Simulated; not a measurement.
# Co2AsB2, r2SCAN: a self-consistent calculation at fixed positions

Program: an electronic-structure code (development build), plane waves with its own PAW datasets. The cell is a known structure type with other elements put in, then strained and with its atoms displaced. It was generated, and needn't be a real material.

## Input

Lengths are in Å, energies in eV and positions fractional. Keys for the starting density, mixing and convergence are left out.

```yaml
crystal:
  lattice:
    - [-0.057134, 3.475553, 0.009538]
    - [3.46137, -0.057134, -0.075201]
    - [1.801685, 1.696582, -4.648332]
  atoms:
    - { symbol: Co, position: [0.758202, 0.243443, 0.480348] }
    - { symbol: Co, position: [0.243691, 0.665278, 0.511192] }
    - { symbol: As, position: [0.184277, 0.089691, 0.951282] }
    - { symbol: B, position: [0.288405, 0.316634, 0.271444] }
    - { symbol: B, position: [0.679917, 0.602771, 0.727053] }
kpoints:
  mp_grid: { grid: [6, 6, 4], shift: [0.0, 0.0, 0.0] }
magnetization:
  spin_polarized: false
scf:
  occupations: { method: methfessel_paxton, width: 0.1384 }
  lower_state_search: "off"
hamiltonian:
  pseudopotentials: { kind: paw }
  xc: r2scan
basis:
  ecutwfc: 500
```

## Result

- Free energy: -15437.9032 eV per cell, -3087.5806 eV per atom (its zero depends on the PAW datasets)
- Energy extrapolated to zero smearing: -15437.9026 eV per cell
- Valence electrons: 55
- k-points at the start of the run: 76
- Spin: not polarised

Electrons near each atom are the smooth valence density's integral over a sphere (radii in Å: Co 1.39, As 1.40, B 1.15). The spheres may overlap, only waves up to 11 Å⁻¹ are summed, and the values aren't ionic charges.

| Atom | Electrons |
|---|---|
| Co 1 | 17.59 |
| Co 2 | 17.57 |
| As 3 | 14.17 |
| B 4 | 3.14 |
| B 5 | 3.02 |

Long-wave Fourier components of the smooth valence density, as its integral over the cell times exp(-iG·r), in electrons:

| h k l | d, Å | Re | Im |
|---|---|---|---|
| 0 0 1 | 4.612 | -18.3 | 2.92 |
| 0 1 1 | 3.284 | 11.9 | -2.02 |
| 1 0 0 | 3.256 | 4.53 | -9.71 |
| 1 0 1 | 3.247 | 5.57 | -8.14 |
| 0 1 0 | 3.193 | 0.93 | -7.82 |
| 1 -1 0 | 2.492 | -12.2 | 1.28 |
| 1 1 1 | 2.412 | -17.9 | -14.4 |
| 0 1 2 | 2.349 | 8.64 | 0.41 |
| 1 0 -1 | 2.308 | -0.67 | -7.88 |
| 0 0 2 | 2.306 | 26.3 | 5.77 |
| 1 0 2 | 2.297 | 4.86 | -4.27 |
| 0 1 -1 | 2.250 | 13.3 | -3.95 |
| 1 -1 -1 | 2.224 | 23.9 | -12.6 |
| 1 -1 1 | 2.162 | 26.4 | -7.43 |

This state isn't known to be the ground state.
